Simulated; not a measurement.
# Sr2P2Bi2Se4, r2SCAN: a self-consistent calculation at fixed positions

Program: an electronic-structure code (development build), plane waves with its own PAW datasets. The cell is a known structure type with other elements put in, at an estimated volume. It was generated, and needn't be a real material.

## Input

Lengths are in Å, energies in eV and positions fractional. Keys for the starting density, mixing and convergence are left out.

```yaml
crystal:
  lattice:
    - [4.255113, 0.0, 0.0]
    - [0.0, 4.255113, 0.0]
    - [0.0, 0.0, 14.410428]
  atoms:
    - { symbol: Sr, position: [0.25, 0.25, 0.1025] }
    - { symbol: Sr, position: [0.75, 0.75, 0.8975] }
    - { symbol: P, position: [0.75, 0.25, 0.0] }
    - { symbol: P, position: [0.25, 0.75, 0.0] }
    - { symbol: Bi, position: [0.25, 0.25, 0.6286] }
    - { symbol: Bi, position: [0.75, 0.75, 0.3714] }
    - { symbol: Se, position: [0.25, 0.25, 0.379] }
    - { symbol: Se, position: [0.75, 0.75, 0.621] }
    - { symbol: Se, position: [0.25, 0.25, 0.811] }
    - { symbol: Se, position: [0.75, 0.75, 0.189] }
kpoints:
  mp_grid: { grid: [4, 4, 2], shift: [0.0, 0.0, 0.0] }
magnetization:
  spin_polarized: false
scf:
  occupations: { method: fermi_dirac }
  lower_state_search: "off"
hamiltonian:
  pseudopotentials: { kind: paw }
  xc: r2scan
basis:
  ecutwfc: 500
```

## Result

- Free energy: -55365.8648 eV per cell, -5536.5865 eV per atom (its zero depends on the PAW datasets)
- Energy extrapolated to zero smearing: -55365.7757 eV per cell
- Valence electrons: 124
- k-points at the start of the run: 12
- Spin: not polarised

Electrons near each atom are the smooth valence density's integral over a sphere (radii in Å: Sr 1.40, P 1.39, Bi 1.40, Se 1.40). The spheres may overlap, only waves up to 11 Å⁻¹ are summed, and the values aren't ionic charges.

| Atom | Electrons |
|---|---|
| Sr 1 | 8.39 |
| Sr 2 | 8.39 |
| P 3 | 4.56 |
| P 4 | 4.56 |
| Bi 5 | 12.64 |
| Bi 6 | 12.64 |
| Se 7 | 14.94 |
| Se 8 | 14.94 |
| Se 9 | 15.02 |
| Se 10 | 15.02 |

Long-wave Fourier components of the smooth valence density, as its integral over the cell times exp(-iG·r), in electrons:

| h k l | d, Å | Re | Im |
|---|---|---|---|
| 0 0 1 | 14.410 | -6.08 | 0.00 |
| 0 0 2 | 7.205 | -7.97 | 0.00 |
| 0 0 3 | 4.803 | 11.4 | 0.00 |
| 0 1 1 | 4.081 | 13.3 | 0.00 |
| 0 1 -1 | 4.081 | -13.3 | 0.00 |
| 1 0 1 | 4.081 | 13.3 | 0.00 |
| 1 0 -1 | 4.081 | -13.3 | 0.00 |
| 0 1 2 | 3.664 | 11.6 | 0.00 |
| 0 1 -2 | 3.664 | -11.6 | 0.00 |
| 1 0 2 | 3.664 | 11.6 | 0.00 |
| 1 0 -2 | 3.664 | -11.6 | 0.00 |
| 0 0 4 | 3.603 | -46.0 | 0.00 |
| 0 1 3 | 3.185 | -24.9 | 0.00 |
| 0 1 -3 | 3.185 | 24.9 | 0.00 |

This state isn't known to be the ground state.
